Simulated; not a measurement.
# O2Cd2F2Ca2, a composed functional: a self-consistent calculation at fixed positions

Program: an electronic-structure code (development build), plane waves with its own PAW datasets. The cell is a known structure type with other elements put in, at an estimated volume. It was generated, and needn't be a real material.

## Input

Lengths are in Å, energies in eV and positions fractional. Keys for the starting density, mixing and convergence are left out.

```yaml
crystal:
  lattice:
    - [2.590711, 2.590711, 0.0]
    - [2.590711, -2.590711, 0.0]
    - [0.0, 0.0, -13.137224]
  atoms:
    - { symbol: O, position: [0.25, 0.25, 0.0] }
    - { symbol: O, position: [0.75, 0.75, 0.0] }
    - { symbol: Cd, position: [0.25, 0.75, 0.9051] }
    - { symbol: Cd, position: [0.75, 0.25, 0.0949] }
    - { symbol: F, position: [0.25, 0.25, 0.5] }
    - { symbol: F, position: [0.75, 0.75, 0.5] }
    - { symbol: Ca, position: [0.25, 0.75, 0.5994] }
    - { symbol: Ca, position: [0.75, 0.25, 0.4006] }
kpoints:
  mp_grid: { grid: [3, 3, 1], shift: [0, 0, 0] }
magnetization:
  spin_polarized: false
scf:
  occupations: { method: fermi_dirac }
hamiltonian:
  pseudopotentials: { kind: paw }
  xc: { exchange: pbe, correlation: pbe, exx: { coeff: 0.32 } }
basis:
  ecutwfc: 420
```

## Result

The hybrid ran on the mesh above. Its free energy and density were then corrected to a 5×5×2 mesh, by adding the change that a PBE run showed between the two meshes.

- Free energy: -22903.6775 eV per cell, -2862.9597 eV per atom (its zero depends on the PAW datasets)
- Valence electrons: 86
- k-points at the start of the run: 3
- Spin: not polarised

Electrons near each atom are the smooth valence density's integral over a sphere (radii in Å: O 0.95, Cd 1.40, F 0.96, Ca 1.40). The spheres may overlap, only waves up to 11 Å⁻¹ are summed, and the values aren't ionic charges.

| Atom | Electrons |
|---|---|
| O 1 | 5.60 |
| O 2 | 5.60 |
| Cd 3 | 18.71 |
| Cd 4 | 18.71 |
| F 5 | 6.82 |
| F 6 | 6.82 |
| Ca 7 | 8.49 |
| Ca 8 | 8.49 |

Long-wave Fourier components of the smooth valence density, as its integral over the cell times exp(-iG·r), in electrons:

| h k l | d, Å | Re | Im |
|---|---|---|---|
| 0 0 1 | 13.137 | 15.0 | 0.00 |
| 0 0 2 | 6.569 | 43.6 | 0.00 |
| 0 0 3 | 4.379 | -4.63 | 0.00 |
| 0 1 1 | 3.529 | -23.8 | 0.00 |
| 0 1 -1 | 3.529 | 23.8 | 0.00 |
| 1 0 1 | 3.529 | 23.8 | 0.00 |
| 1 0 -1 | 3.529 | -23.8 | 0.00 |
| 0 0 4 | 3.284 | -8.98 | 0.00 |
| 0 1 2 | 3.200 | -14.9 | 0.00 |
| 0 1 -2 | 3.200 | 14.9 | 0.00 |
| 1 0 2 | 3.200 | 14.9 | 0.00 |
| 1 0 -2 | 3.200 | -14.9 | 0.00 |
| 0 1 3 | 2.810 | -35.3 | 0.00 |
| 0 1 -3 | 2.810 | 35.3 | 0.00 |

This state isn't known to be the ground state.
